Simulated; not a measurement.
# Hg2Cr2O8, a composed functional: a self-consistent calculation at fixed positions

Program: an electronic-structure code (development build), plane waves with its own PAW datasets. The cell is a known structure type with other elements put in, at an estimated volume. It was generated, and needn't be a real material.

## Input

Lengths are in Å, energies in eV and positions fractional. Keys for the starting density, mixing and convergence are left out.

```yaml
crystal:
  lattice:
    - [-0.03357529, 4.97049149, 0.0]
    - [2.51915248, 2.48524574, 5.71163931]
    - [2.51915248, 2.48524574, -5.71163931]
  atoms:
    - { symbol: Hg, position: [0.25, 0.6335, 0.3665] }
    - { symbol: Hg, position: [0.75, 0.3665, 0.6335] }
    - { symbol: Cr, position: [0.25, 0.13, 0.87] }
    - { symbol: Cr, position: [0.75, 0.87, 0.13] }
    - { symbol: O, position: [0.3612, 0.3547, 0.9383] }
    - { symbol: O, position: [0.1388, 0.0617, 0.6453] }
    - { symbol: O, position: [0.6388, 0.6453, 0.0617] }
    - { symbol: O, position: [0.8612, 0.9383, 0.3547] }
    - { symbol: O, position: [0.1204, 0.7099, 0.8113] }
    - { symbol: O, position: [0.3796, 0.1887, 0.2901] }
    - { symbol: O, position: [0.8796, 0.2901, 0.1887] }
    - { symbol: O, position: [0.6204, 0.8113, 0.7099] }
kpoints:
  mp_grid: { grid: [5, 4, 4], shift: [0.0, 0.5, 0.5] }
magnetization:
  spin_polarized: false
scf:
  occupations: { method: gaussian, width: 0.0127 }
  lower_state_search: "off"
hamiltonian:
  pseudopotentials: { kind: paw }
  xc:
    exchange: { pbe: { weight: 1.0, kappa: 0.993, mu: 0.1067 } }
    correlation: pbesol
total_charge: 2
basis:
  ecutwfc: 420
```

## Result

- Free energy: -38454.3642 eV per cell, -3204.5304 eV per atom (its zero depends on the PAW datasets)
- Energy extrapolated to zero smearing: -38454.3639 eV per cell
- Valence electrons: 114
- k-points at the start of the run: 26
- Spin: not polarised

Electrons near each atom are the smooth valence density's integral over a sphere (radii in Å: Hg 1.40, Cr 1.40, O 0.95). The spheres may overlap, only waves up to 11 Å⁻¹ are summed, and the values aren't ionic charges.

| Atom | Electrons |
|---|---|
| Hg 1 | 18.23 |
| Hg 2 | 18.23 |
| Cr 3 | 16.05 |
| Cr 4 | 16.05 |
| O 5 | 5.52 |
| O 6 | 5.52 |
| O 7 | 5.52 |
| O 8 | 5.52 |
| O 9 | 5.53 |
| O 10 | 5.53 |
| O 11 | 5.53 |
| O 12 | 5.53 |

Long-wave Fourier components of the smooth valence density, as its integral over the cell times exp(-iG·r), in electrons:

| h k l | d, Å | Re | Im |
|---|---|---|---|
| 0 1 -1 | 5.712 | -6.51 | 0.00 |
| 0 0 1 | 4.635 | -1.19 | 0.00 |
| 0 1 0 | 4.635 | -1.19 | 0.00 |
| 1 0 1 | 4.558 | -3.74 | 0.00 |
| 1 1 0 | 4.558 | 3.74 | 0.00 |
| 0 1 -2 | 3.045 | -0.71 | 0.00 |
| 0 2 -1 | 3.045 | -0.71 | 0.00 |
| 1 2 -1 | 3.023 | -7.42 | 0.00 |
| 1 -1 2 | 3.023 | 7.42 | 0.00 |
| 1 1 -1 | 3.022 | -42.6 | 0.00 |
| 1 -1 1 | 3.022 | 42.6 | 0.00 |
| 1 0 2 | 3.008 | 43.8 | 0.00 |
| 1 2 0 | 3.008 | -43.8 | 0.00 |
| 0 2 -2 | 2.856 | -27.7 | 0.00 |

This state isn't known to be the ground state.
